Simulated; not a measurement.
# Li2K2Pb2, r2SCAN: a self-consistent calculation at fixed positions

Program: an electronic-structure code (development build), plane waves with its own PAW datasets. The cell is a known structure type with other elements put in, then strained and with its atoms displaced. It was generated, and needn't be a real material.

## Input

Lengths are in Å, energies in eV and positions fractional. Keys for the starting density, mixing and convergence are left out.

```yaml
crystal:
  lattice:
    - [4.558634, 0.012007, -0.05152]
    - [0.012007, 4.583639, 0.018432]
    - [-0.082589, 0.029547, 7.322717]
  atoms:
    - { symbol: Li, position: [0.714075, 0.266458, 0.996391] }
    - { symbol: Li, position: [0.260184, 0.767876, 0.002749] }
    - { symbol: K, position: [0.248442, 0.246285, 0.652016] }
    - { symbol: K, position: [0.714746, 0.765326, 0.358337] }
    - { symbol: Pb, position: [0.232934, 0.256116, 0.206042] }
    - { symbol: Pb, position: [0.740712, 0.756606, 0.775812] }
kpoints:
  mp_grid: { grid: [4, 4, 3], shift: [0.5, 0.5, 0.5] }
magnetization:
  spin_polarized: false
scf:
  occupations: { method: fermi_dirac }
  lower_state_search: "off"
hamiltonian:
  pseudopotentials: { kind: paw }
  xc: r2scan
basis:
  ecutwfc: 500
```

## Result

- Free energy: -27336.9001 eV per cell, -4556.1500 eV per atom (its zero depends on the PAW datasets)
- Energy extrapolated to zero smearing: -27336.8390 eV per cell
- Valence electrons: 52
- k-points at the start of the run: 24
- Spin: not polarised

Electrons near each atom are the smooth valence density's integral over a sphere (radii in Å: Li 1.40, K 1.40, Pb 1.40). The spheres may overlap, only waves up to 11 Å⁻¹ are summed, and the values aren't ionic charges.

| Atom | Electrons |
|---|---|
| Li 1 | 2.80 |
| Li 2 | 2.80 |
| K 3 | 7.92 |
| K 4 | 7.92 |
| Pb 5 | 12.15 |
| Pb 6 | 12.15 |

Long-wave Fourier components of the smooth valence density, as its integral over the cell times exp(-iG·r), in electrons:

| h k l | d, Å | Re | Im |
|---|---|---|---|
| 0 0 1 | 7.321 | 1.30 | 0.63 |
| 0 1 0 | 4.583 | 0.85 | -0.04 |
| 1 0 0 | 4.558 | -1.53 | -0.18 |
| 1 0 -1 | 3.909 | 9.19 | -0.88 |
| 0 1 1 | 3.899 | -9.06 | -0.97 |
| 0 1 -1 | 3.871 | 8.08 | -1.73 |
| 1 0 1 | 3.830 | -8.32 | -1.73 |
| 0 0 2 | 3.661 | -15.3 | -1.64 |
| 1 1 0 | 3.241 | -23.1 | -1.64 |
| 1 -1 0 | 3.223 | 22.7 | 2.86 |
| 1 1 -1 | 2.975 | 7.15 | 0.64 |
| 1 -1 -1 | 2.974 | -7.83 | -1.82 |
| 1 1 1 | 2.952 | 5.70 | -0.18 |
| 1 -1 1 | 2.927 | -4.68 | -0.62 |

This state isn't known to be the ground state.
